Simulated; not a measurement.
# CsMg2Li2S2, a composed functional: a self-consistent calculation at fixed positions

Program: an electronic-structure code (development build), plane waves with its own PAW datasets. The cell is a known structure type with other elements put in, then strained and with its atoms displaced. It was generated, and needn't be a real material.

## Input

Lengths are in Å, energies in eV and positions fractional. Keys for the starting density, mixing and convergence are left out.

```yaml
crystal:
  lattice:
    - [2.411289, 4.14808, -0.018592]
    - [-2.425727, 4.156416, -0.017362]
    - [-2.423248, 1.348871, 9.135442]
  atoms:
    - { symbol: Cs, position: [0.99293, 0.00469, 0.998199] }
    - { symbol: Mg, position: [0.825719, 0.27804, 0.587358] }
    - { symbol: Mg, position: [0.12213, 0.73862, 0.413831] }
    - { symbol: Li, position: [0.425361, 0.111329, 0.295997] }
    - { symbol: Li, position: [0.564966, 0.892654, 0.706275] }
    - { symbol: S, position: [0.748967, 0.477114, 0.271652] }
    - { symbol: S, position: [0.247131, 0.525841, 0.739304] }
kpoints:
  mp_grid: { grid: [5, 5, 2], shift: [0.5, 0.5, 0.0] }
magnetization:
  spin_polarized: false
scf:
  occupations: { method: fermi_dirac }
  lower_state_search: "off"
hamiltonian:
  pseudopotentials: { kind: paw }
  xc: { exchange: { b88: 0.37, slater: 0.63 }, correlation: vwn5 }
total_charge: -1
basis:
  ecutwfc: 420
```

## Result

- Free energy: -11614.0159 eV per cell, -1659.1451 eV per atom (its zero depends on the PAW datasets)
- Energy extrapolated to zero smearing: -11613.9480 eV per cell
- Valence electrons: 48
- k-points at the start of the run: 26
- Spin: not polarised

Electrons near each atom are the smooth valence density's integral over a sphere (radii in Å: Cs 1.40, Mg 1.40, Li 1.40, S 1.32). The spheres may overlap, only waves up to 11 Å⁻¹ are summed, and the values aren't ionic charges.

| Atom | Electrons |
|---|---|
| Cs 1 | 6.74 |
| Mg 2 | 8.87 |
| Mg 3 | 8.86 |
| Li 4 | 2.56 |
| Li 5 | 2.57 |
| S 6 | 5.24 |
| S 7 | 5.23 |

Long-wave Fourier components of the smooth valence density, as its integral over the cell times exp(-iG·r), in electrons:

| h k l | d, Å | Re | Im |
|---|---|---|---|
| 0 0 1 | 9.141 | -11.1 | 0.20 |
| 0 0 2 | 4.570 | 0.76 | 0.70 |
| 0 1 1 | 4.136 | 10.8 | -0.57 |
| 1 0 0 | 4.123 | 10.4 | 1.67 |
| 1 1 0 | 4.111 | 13.3 | 1.32 |
| 0 1 0 | 4.008 | -1.70 | 0.00 |
| 1 0 -1 | 3.998 | -1.74 | -0.36 |
| 1 1 1 | 3.964 | -5.04 | -0.06 |
| 0 1 2 | 3.566 | -4.43 | 0.31 |
| 1 1 -1 | 3.565 | -3.69 | -1.45 |
| 1 0 1 | 3.557 | -3.49 | -2.21 |
| 0 1 -1 | 3.334 | 0.49 | 0.18 |
| 1 0 -2 | 3.329 | 0.39 | -0.82 |
| 1 1 2 | 3.297 | 2.32 | -0.29 |

This state isn't known to be the ground state.
